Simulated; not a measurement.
# Li4Fe2Si2O8, PBE: a self-consistent calculation at fixed positions

Program: an electronic-structure code (development build), plane waves with its own PAW datasets. The cell is disordered. It was generated, and needn't be a real material.

## Input

Lengths are in Å, energies in eV and positions fractional. Keys for the starting density, mixing and convergence are left out.

```yaml
crystal:
  lattice:
    - [5.655187, -0.450621, 0.612082]
    - [-0.610899, 5.254313, -0.084718]
    - [0.499303, -1.015322, 5.960053]
  atoms:
    - { symbol: Li, position: [0.386117, 0.355026, 0.492848] }
    - { symbol: Li, position: [0.156229, 0.398878, 0.167169] }
    - { symbol: Li, position: [0.264799, 0.906996, 0.242864] }
    - { symbol: Li, position: [0.327049, 0.047468, 0.842028] }
    - { symbol: Fe, position: [0.526081, 0.6538, 0.890335] }
    - { symbol: Fe, position: [0.816991, 0.0613, 0.368031] }
    - { symbol: Si, position: [0.626396, 0.325875, 0.096911] }
    - { symbol: Si, position: [0.923132, 0.703749, 0.031609] }
    - { symbol: O, position: [0.650882, 0.292968, 0.686693] }
    - { symbol: O, position: [0.019985, 0.503535, 0.561018] }
    - { symbol: O, position: [0.930609, 0.16857, 0.917821] }
    - { symbol: O, position: [0.285428, 0.744411, 0.544092] }
    - { symbol: O, position: [0.043893, 0.964754, 0.627857] }
    - { symbol: O, position: [0.157722, 0.467955, 0.820779] }
    - { symbol: O, position: [0.733013, 0.992108, 0.727991] }
    - { symbol: O, position: [0.544316, 0.700539, 0.330306] }
kpoints:
  mp_grid: { grid: [3, 4, 3], shift: [0.0, 0.0, 0.0] }
magnetization:
  spin_polarized: false
scf:
  occupations: { method: fermi_dirac }
  lower_state_search: "off"
hamiltonian:
  pseudopotentials: { kind: paw }
  xc: pbe
basis:
  ecutwfc: 420
```

## Result

- Free energy: -15566.4223 eV per cell, -972.9014 eV per atom (its zero depends on the PAW datasets)
- Energy extrapolated to zero smearing: -15566.1638 eV per cell
- Valence electrons: 100
- k-points at the start of the run: 19
- Spin: not polarised

Electrons near each atom are the smooth valence density's integral over a sphere (radii in Å: Li 1.40, Fe 1.40, Si 1.40, O 0.95). The spheres may overlap, only waves up to 11 Å⁻¹ are summed, and the values aren't ionic charges.

| Atom | Electrons |
|---|---|
| Li 1 | 2.97 |
| Li 2 | 2.94 |
| Li 3 | 2.93 |
| Li 4 | 2.98 |
| Fe 5 | 15.39 |
| Fe 6 | 15.23 |
| Si 7 | 3.31 |
| Si 8 | 3.23 |
| O 9 | 5.46 |
| O 10 | 5.31 |
| O 11 | 5.43 |
| O 12 | 5.38 |
| O 13 | 5.38 |
| O 14 | 5.46 |
| O 15 | 5.41 |
| O 16 | 5.45 |

Long-wave Fourier components of the smooth valence density, as its integral over the cell times exp(-iG·r), in electrons:

| h k l | d, Å | Re | Im |
|---|---|---|---|
| 0 0 1 | 5.868 | -6.00 | 14.6 |
| 1 0 0 | 5.516 | -1.21 | 11.9 |
| 0 1 0 | 5.123 | 3.21 | 4.89 |
| 1 0 1 | 4.409 | -5.54 | -4.27 |
| 0 1 -1 | 4.204 | -10.5 | 10.7 |
| 1 -1 0 | 4.101 | 2.37 | 31.0 |
| 1 -1 1 | 3.849 | 10.9 | 0.17 |
| 1 0 -1 | 3.718 | -13.3 | 0.59 |
| 0 1 1 | 3.588 | -11.8 | -5.81 |
| 1 1 0 | 3.482 | 21.0 | -0.10 |
| 1 -1 -1 | 3.022 | 7.32 | 2.21 |
| 1 1 -1 | 2.996 | -8.05 | -14.9 |
| 1 1 1 | 2.994 | -3.87 | -13.6 |
| 0 0 2 | 2.934 | -2.63 | 17.8 |

This state isn't known to be the ground state.
